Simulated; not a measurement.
# PaNa3F8, a composed functional: a self-consistent calculation at fixed positions

Program: an electronic-structure code (development build), plane waves with its own PAW datasets. The cell is strained, with displaced atoms. It was generated, and needn't be a real material.

## Input

Lengths are in Å, energies in eV and positions fractional. Keys for the starting density, mixing and convergence are left out.

```yaml
crystal:
  lattice:
    - [-0.143347, 5.776215, 0.013522]
    - [5.486151, -0.143347, 0.081845]
    - [2.589677, 2.802932, -5.537458]
  atoms:
    - { symbol: Pa, position: [0.021041, 0.981654, 0.000357] }
    - { symbol: Na, position: [0.756996, 0.231749, 0.481369] }
    - { symbol: Na, position: [0.259867, 0.760419, 0.505582] }
    - { symbol: F, position: [0.331998, 0.330738, 0.773037] }
    - { symbol: F, position: [0.312337, 0.868727, 0.792796] }
    - { symbol: F, position: [0.876285, 0.911245, 0.771215] }
    - { symbol: F, position: [0.875256, 0.336531, 0.769108] }
    - { symbol: F, position: [0.617016, 0.13833, 0.263371] }
    - { symbol: F, position: [0.633265, 0.635657, 0.21274] }
    - { symbol: F, position: [0.135966, 0.660676, 0.220399] }
    - { symbol: F, position: [0.116773, 0.135265, 0.242843] }
    - { symbol: Na, position: [0.504714, 0.488439, 0.016788] }
kpoints:
  mp_grid: { grid: [4, 4, 3], shift: [0.0, 0.5, 0.0] }
magnetization:
  spin_polarized: false
scf:
  occupations: { method: fermi_dirac }
  lower_state_search: "off"
hamiltonian:
  pseudopotentials: { kind: paw }
  xc: { exchange: { b88: 0.52, rpbe: 0.48 }, correlation: pbesol }
basis:
  ecutwfc: 420
```

## Result

- Free energy: -24683.1440 eV per cell, -2056.9287 eV per atom (its zero depends on the PAW datasets)
- Energy extrapolated to zero smearing: -24683.1440 eV per cell
- Valence electrons: 96
- k-points at the start of the run: 24
- Spin: not polarised

Electrons near each atom are the smooth valence density's integral over a sphere (radii in Å: Pa 1.40, Na 1.40, F 0.96). The spheres may overlap, only waves up to 11 Å⁻¹ are summed, and the values aren't ionic charges.

| Atom | Electrons |
|---|---|
| Pa 1 | 9.80 |
| Na 2 | 8.34 |
| Na 3 | 8.23 |
| F 4 | 6.73 |
| F 5 | 6.80 |
| F 6 | 6.73 |
| F 7 | 6.68 |
| F 8 | 6.70 |
| F 9 | 6.70 |
| F 10 | 6.73 |
| F 11 | 6.71 |
| Na 12 | 8.35 |

Long-wave Fourier components of the smooth valence density, as its integral over the cell times exp(-iG·r), in electrons:

| h k l | d, Å | Re | Im |
|---|---|---|---|
| 0 0 1 | 5.583 | 7.99 | -1.77 |
| 1 0 0 | 5.139 | 3.99 | -3.32 |
| 1 0 1 | 5.114 | 4.61 | 2.15 |
| 0 1 0 | 4.978 | 6.06 | -2.25 |
| 0 1 1 | 4.862 | 0.58 | 5.85 |
| 1 -1 0 | 4.079 | -0.12 | -1.68 |
| 1 1 1 | 3.876 | 0.30 | -1.52 |
| 1 -1 1 | 3.322 | 24.9 | -3.08 |
| 1 -1 -1 | 3.266 | 27.7 | -3.64 |
| 1 1 0 | 3.222 | 28.9 | -0.71 |
| 1 1 2 | 3.147 | 21.1 | 0.12 |
| 1 0 -1 | 3.136 | -4.24 | -5.75 |
| 0 1 -1 | 3.122 | -5.63 | -0.29 |
| 1 0 2 | 3.119 | -5.83 | 1.91 |

This state isn't known to be the ground state.
